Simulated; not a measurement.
# Co4P4, PBE: a self-consistent calculation at fixed positions

Program: an electronic-structure code (development build), plane waves with its own PAW datasets. The cell is a known structure type with other elements put in, at an estimated volume. It was generated, and needn't be a real material.

## Input

Lengths are in Å, energies in eV and positions fractional. Keys for the starting density, mixing and convergence are left out.

```yaml
crystal:
  lattice:
    - [5.635699, 0.0, 0.0]
    - [0.0, 5.081635, 0.0]
    - [0.0, 0.0, 3.320539]
  atoms:
    - { symbol: Co, position: [0.25, 0.0, 0.25] }
    - { symbol: Co, position: [0.75, 0.0, 0.75] }
    - { symbol: Co, position: [0.75, 0.5, 0.75] }
    - { symbol: Co, position: [0.25, 0.5, 0.25] }
    - { symbol: P, position: [0.6, 0.25, 0.25] }
    - { symbol: P, position: [0.4, 0.75, 0.75] }
    - { symbol: P, position: [0.1, 0.25, 0.75] }
    - { symbol: P, position: [0.9, 0.75, 0.25] }
kpoints:
  mp_grid: { grid: [3, 4, 5], shift: [0.5, 0.0, 0.5] }
magnetization:
  spin_polarized: false
scf:
  occupations: { method: fermi_dirac }
  lower_state_search: "off"
hamiltonian:
  pseudopotentials: { kind: paw }
  xc: pbe
basis:
  ecutwfc: 420
```

## Result

- Free energy: -23531.1402 eV per cell, -2941.3925 eV per atom (its zero depends on the PAW datasets)
- Energy extrapolated to zero smearing: -23531.0496 eV per cell
- Valence electrons: 88
- k-points at the start of the run: 18
- Spin: not polarised

Electrons near each atom are the smooth valence density's integral over a sphere (radii in Å: Co 1.39, P 1.39). The spheres may overlap, only waves up to 11 Å⁻¹ are summed, and the values aren't ionic charges.

| Atom | Electrons |
|---|---|
| Co 1 | 17.54 |
| Co 2 | 17.54 |
| Co 3 | 17.54 |
| Co 4 | 17.54 |
| P 5 | 4.99 |
| P 6 | 4.99 |
| P 7 | 4.99 |
| P 8 | 4.99 |

Long-wave Fourier components of the smooth valence density, as its integral over the cell times exp(-iG·r), in electrons:

| h k l | d, Å | Re | Im |
|---|---|---|---|
| 1 0 1 | 2.861 | -45.6 | 0.00 |
| 1 0 -1 | 2.861 | 45.6 | 0.00 |
| 2 0 0 | 2.818 | -47.0 | 0.00 |
| 0 2 0 | 2.541 | 41.6 | 0.00 |
| 1 1 1 | 2.493 | 3.31 | 0.00 |
| 1 1 -1 | 2.493 | -3.31 | 0.00 |
| 1 -1 1 | 2.493 | -3.31 | 0.00 |
| 1 -1 -1 | 2.493 | 3.31 | 0.00 |
| 2 1 0 | 2.464 | -3.81 | 0.00 |
| 2 -1 0 | 2.464 | 3.81 | 0.00 |
| 1 2 1 | 1.900 | -36.9 | 0.00 |
| 1 2 -1 | 1.900 | 36.9 | 0.00 |
| 1 -2 1 | 1.900 | -36.9 | 0.00 |
| 1 -2 -1 | 1.900 | 36.9 | 0.00 |

This state isn't known to be the ground state.
